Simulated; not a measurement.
# SbPdYb, r2SCAN: a self-consistent calculation at fixed positions

Program: an electronic-structure code (development build), plane waves with its own PAW datasets. The cell is a known structure type with other elements put in, then strained and with its atoms displaced. It was generated, and needn't be a real material.

## Input

Lengths are in Å, energies in eV and positions fractional. Keys for the starting density, mixing and convergence are left out.

```yaml
crystal:
  lattice:
    - [0.025511, 3.172559, 3.169373]
    - [3.149352, 0.025933, 3.168952]
    - [3.155602, 3.178388, 0.019683]
  atoms:
    - { symbol: Sb, position: [0.057338, 0.028488, 0.930362] }
    - { symbol: Pd, position: [0.279154, 0.219545, 0.245873] }
    - { symbol: Yb, position: [0.497523, 0.438434, 0.477669] }
kpoints:
  mp_grid: { grid: [5, 5, 5], shift: [0.0, 0.0, 0.5] }
magnetization:
  spin_polarized: false
scf:
  occupations: { method: fermi_dirac }
  lower_state_search: standard
hamiltonian:
  pseudopotentials: { kind: paw }
  xc: r2scan
basis:
  ecutwfc: 500
```

## Result

- Free energy: -27292.4909 eV per cell, -9097.4970 eV per atom (its zero depends on the PAW datasets)
- Energy extrapolated to zero smearing: -27292.4045 eV per cell
- Valence electrons: 57
- k-points at the start of the run: 63
- Spin: not polarised

Electrons near each atom are the smooth valence density's integral over a sphere (radii in Å: Sb 1.40, Pd 1.40, Yb 1.40). The spheres may overlap, only waves up to 11 Å⁻¹ are summed, and the values aren't ionic charges.

| Atom | Electrons |
|---|---|
| Sb 1 | 13.44 |
| Pd 2 | 17.73 |
| Yb 3 | 22.35 |

Long-wave Fourier components of the smooth valence density, as its integral over the cell times exp(-iG·r), in electrons:

| h k l | d, Å | Re | Im |
|---|---|---|---|
| 1 1 1 | 3.669 | -5.75 | 2.90 |
| 0 0 1 | 3.639 | -8.37 | -11.5 |
| 1 0 0 | 3.630 | -11.0 | -17.0 |
| 0 1 0 | 3.629 | -4.19 | -21.8 |
| 1 0 1 | 3.162 | 14.0 | 5.26 |
| 1 1 0 | 3.159 | 11.3 | 1.75 |
| 0 1 1 | 3.140 | 11.7 | 8.25 |
| 2 1 1 | 2.242 | 25.7 | 2.77 |
| 1 1 2 | 2.239 | 25.2 | 11.0 |
| 1 2 1 | 2.234 | 22.6 | 10.7 |
| 0 1 -1 | 2.228 | 26.7 | 0.84 |
| 1 0 -1 | 2.220 | 26.0 | -8.09 |
| 1 -1 0 | 2.217 | 26.7 | -9.09 |
| 2 1 2 | 1.915 | -4.03 | -14.2 |

This state isn't known to be the ground state.
